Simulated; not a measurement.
# La2Ni2O2As2, PBE0: a self-consistent calculation at fixed positions

Program: an electronic-structure code (development build), plane waves with its own PAW datasets. The cell is a known structure type with other elements put in, at an estimated volume. It was generated, and needn't be a real material.

## Input

Lengths are in Å, energies in eV and positions fractional. Keys for the starting density, mixing and convergence are left out.

```yaml
crystal:
  lattice:
    - [4.162566, 0.0, 0.0]
    - [0.0, 4.162566, 0.0]
    - [0.0, 0.0, 8.333156]
  atoms:
    - { symbol: La, position: [0.25, 0.25, 0.1531] }
    - { symbol: La, position: [0.75, 0.75, 0.8469] }
    - { symbol: Ni, position: [0.75, 0.25, 0.5] }
    - { symbol: Ni, position: [0.25, 0.75, 0.5] }
    - { symbol: O, position: [0.75, 0.25, 0.0] }
    - { symbol: O, position: [0.25, 0.75, 0.0] }
    - { symbol: As, position: [0.25, 0.25, 0.626] }
    - { symbol: As, position: [0.75, 0.75, 0.374] }
kpoints:
  mp_grid: { grid: [3, 3, 1], shift: [0, 0, 0] }
magnetization:
  spin_polarized: false
scf:
  occupations: { method: fermi_dirac, width: 0.0152 }
hamiltonian:
  pseudopotentials: { kind: paw }
  xc: pbe0
basis:
  ecutwfc: 420
```

## Result

The hybrid ran on the mesh above. Its free energy and density were then corrected to a 4×4×2 mesh, by adding the change that a PBE run showed between the two meshes.

- Free energy: -35041.8973 eV per cell, -4380.2372 eV per atom (its zero depends on the PAW datasets)
- Valence electrons: 100
- k-points at the start of the run: 3
- Spin: not polarised

Electrons near each atom are the smooth valence density's integral over a sphere (radii in Å: La 1.40, Ni 1.38, O 0.95, As 1.40). The spheres may overlap, only waves up to 11 Å⁻¹ are summed, and the values aren't ionic charges.

| Atom | Electrons |
|---|---|
| La 1 | 8.12 |
| La 2 | 8.12 |
| Ni 3 | 17.99 |
| Ni 4 | 17.99 |
| O 5 | 5.70 |
| O 6 | 5.70 |
| As 7 | 14.29 |
| As 8 | 14.29 |

Long-wave Fourier components of the smooth valence density, as its integral over the cell times exp(-iG·r), in electrons:

| h k l | d, Å | Re | Im |
|---|---|---|---|
| 0 0 1 | 8.333 | -31.9 | 0.00 |
| 0 0 2 | 4.167 | 37.0 | 0.00 |
| 0 1 1 | 3.724 | 7.29 | 0.00 |
| 0 1 -1 | 3.724 | -7.29 | 0.00 |
| 1 0 1 | 3.724 | 7.29 | 0.00 |
| 1 0 -1 | 3.724 | -7.29 | 0.00 |
| 0 1 2 | 2.945 | -27.1 | 0.00 |
| 0 1 -2 | 2.945 | 27.1 | 0.00 |
| 1 0 2 | 2.945 | -27.1 | 0.00 |
| 1 0 -2 | 2.945 | 27.1 | 0.00 |
| 1 1 0 | 2.943 | 8.62 | 0.00 |
| 1 -1 0 | 2.943 | -8.62 | 0.00 |
| 0 0 3 | 2.778 | -10.4 | 0.00 |
| 1 1 1 | 2.775 | -8.21 | 0.00 |

This state isn't known to be the ground state.
